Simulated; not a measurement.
# Yb4Pd8Si4, a composed functional: a self-consistent calculation at fixed positions

Program: an electronic-structure code (development build), plane waves with its own PAW datasets. The cell matches entry 1563573 of the Crystallography Open Database, at 1.034 times its volume per atom.

## Input

Lengths are in Å, energies in eV and positions fractional. Keys for the starting density, mixing and convergence are left out.

```yaml
crystal:
  lattice:
    - [7.25767043, 0.0, 0.0]
    - [0.0, 7.01094502, 0.0]
    - [0.0, 0.0, 5.5013698]
  atoms:
    - { symbol: Yb, position: [0.02662, 0.25, 0.6399] }
    - { symbol: Yb, position: [0.47338, 0.75, 0.1399] }
    - { symbol: Yb, position: [0.52662, 0.25, 0.8601] }
    - { symbol: Yb, position: [0.97338, 0.75, 0.3601] }
    - { symbol: Pd, position: [0.17897, 0.05161, 0.0937] }
    - { symbol: Pd, position: [0.32103, 0.94839, 0.5937] }
    - { symbol: Pd, position: [0.67897, 0.44839, 0.4063] }
    - { symbol: Pd, position: [0.82103, 0.55161, 0.9063] }
    - { symbol: Pd, position: [0.82103, 0.94839, 0.9063] }
    - { symbol: Pd, position: [0.67897, 0.05161, 0.4063] }
    - { symbol: Pd, position: [0.32103, 0.55161, 0.5937] }
    - { symbol: Pd, position: [0.17897, 0.44839, 0.0937] }
    - { symbol: Si, position: [0.3779, 0.25, 0.3594] }
    - { symbol: Si, position: [0.1221, 0.75, 0.8594] }
    - { symbol: Si, position: [0.8779, 0.25, 0.1406] }
    - { symbol: Si, position: [0.6221, 0.75, 0.6406] }
kpoints:
  mp_grid: { grid: [3, 3, 3], shift: [0.0, 0.5, 0.0] }
magnetization:
  spin_polarized: false
scf:
  occupations: { method: fermi_dirac }
  lower_state_search: "off"
hamiltonian:
  pseudopotentials: { kind: paw }
  xc: { exchange: { rpw86: 0.15, rpbe: 0.85 }, correlation: pbe }
basis:
  ecutwfc: 420
```

## Result

- Free energy: -113726.4856 eV per cell, -7107.9053 eV per atom (its zero depends on the PAW datasets)
- Energy extrapolated to zero smearing: -113726.1382 eV per cell
- Valence electrons: 256
- k-points at the start of the run: 8
- Spin: not polarised

Electrons near each atom are the smooth valence density's integral over a sphere (radii in Å: Yb 1.40, Pd 1.40, Si 1.40). The spheres may overlap, only waves up to 11 Å⁻¹ are summed, and the values aren't ionic charges.

| Atom | Electrons |
|---|---|
| Yb 1 | 22.08 |
| Yb 2 | 22.08 |
| Yb 3 | 22.08 |
| Yb 4 | 22.08 |
| Pd 5 | 17.45 |
| Pd 6 | 17.45 |
| Pd 7 | 17.45 |
| Pd 8 | 17.45 |
| Pd 9 | 17.45 |
| Pd 10 | 17.45 |
| Pd 11 | 17.45 |
| Pd 12 | 17.45 |
| Si 13 | 3.61 |
| Si 14 | 3.61 |
| Si 15 | 3.61 |
| Si 16 | 3.61 |

Long-wave Fourier components of the smooth valence density, as its integral over the cell times exp(-iG·r), in electrons:

| h k l | d, Å | Re | Im |
|---|---|---|---|
| 1 0 1 | 4.384 | -3.43 | 0.00 |
| 1 0 -1 | 4.384 | -3.43 | 0.00 |
| 0 1 1 | 4.328 | 32.9 | 0.00 |
| 0 1 -1 | 4.328 | -32.9 | 0.00 |
| 1 1 1 | 3.717 | -14.8 | 0.00 |
| 1 1 -1 | 3.717 | -14.8 | 0.00 |
| 1 -1 1 | 3.717 | 14.8 | 0.00 |
| 1 -1 -1 | 3.717 | 14.8 | 0.00 |
| 2 0 0 | 3.629 | 2.00 | 0.00 |
| 0 2 0 | 3.506 | 5.12 | 0.00 |
| 2 1 0 | 3.223 | -41.6 | 0.00 |
| 2 -1 0 | 3.223 | 41.6 | 0.00 |
| 2 0 1 | 3.029 | -20.5 | 0.00 |
| 2 0 -1 | 3.029 | 20.5 | 0.00 |

This state isn't known to be the ground state.
